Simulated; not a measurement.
# O3PbTi, a composed functional: a self-consistent calculation at fixed positions

Program: an electronic-structure code (development build), plane waves with its own PAW datasets. The cell matches entry 1521255 of the Crystallography Open Database, at 1.000 times its volume per atom.

## Input

Lengths are in Å, energies in eV and positions fractional. Keys for the starting density, mixing and convergence are left out.

```yaml
crystal:
  lattice:
    - [3.9039, 0.0, 0.0]
    - [0.0, 3.9039, 0.0]
    - [0.0, 0.0, 4.1348]
  atoms:
    - { symbol: O, position: [0.5, 0.0, 0.613] }
    - { symbol: O, position: [0.0, 0.5, 0.613] }
    - { symbol: O, position: [0.5, 0.5, 0.1339] }
    - { symbol: Pb, position: [0.0, 0.0, 0.0] }
    - { symbol: Ti, position: [0.5, 0.5, 0.5281], spin: 1.0 }
kpoints:
  mp_grid: { grid: [3, 3, 3], shift: [0, 0, 0] }
magnetization:
  spin_polarized: true
scf:
  occupations: { method: fermi_dirac }
hamiltonian:
  pseudopotentials: { kind: paw }
  xc: { preset: r2scan0, exx: 0.143 }
basis:
  ecutwfc: 500
```

## Result

The hybrid ran on the mesh above. Its free energy and density were then corrected to a 5×5×4 mesh, by adding the change that an r2SCAN run showed between the two meshes.

- Free energy: -16132.5860 eV per cell, -3226.5172 eV per atom (its zero depends on the PAW datasets)
- Valence electrons: 44
- k-points at the start of the run: 6
- Spin: collinear, with every site's spin moment under 0.01 μB

Electrons near each atom are the smooth valence density's integral over a sphere (radii in Å: O 0.95, Pb 1.40, Ti 1.40). The spheres may overlap, only waves up to 11 Å⁻¹ are summed, and the values aren't ionic charges.

| Atom | Electrons |
|---|---|
| O 1 | 5.76 |
| O 2 | 5.76 |
| O 3 | 5.86 |
| Pb 4 | 11.80 |
| Ti 5 | 12.45 |

Long-wave Fourier components of the smooth valence density, as its integral over the cell times exp(-iG·r), in electrons:

| h k l | d, Å | Re | Im |
|---|---|---|---|
| 0 0 1 | 4.135 | -3.51 | 4.41 |
| 0 1 0 | 3.904 | -4.32 | 0.00 |
| 1 0 0 | 3.904 | -4.32 | 0.00 |
| 0 1 1 | 2.839 | 10.9 | 2.04 |
| 0 1 -1 | 2.839 | 10.9 | -2.04 |
| 1 0 1 | 2.839 | 10.9 | 2.04 |
| 1 0 -1 | 2.839 | 10.9 | -2.04 |
| 1 1 0 | 2.760 | 9.18 | 0.00 |
| 1 -1 0 | 2.760 | 9.18 | 0.00 |
| 1 1 1 | 2.296 | 7.79 | -6.54 |
| 1 1 -1 | 2.296 | 7.79 | 6.54 |
| 1 -1 1 | 2.296 | 7.79 | -6.54 |
| 1 -1 -1 | 2.296 | 7.79 | 6.54 |
| 0 0 2 | 2.067 | 9.74 | -11.3 |

This state isn't known to be the ground state. A hybrid can settle in a wrong state on a partly filled d or f shell, so these values are doubtful.
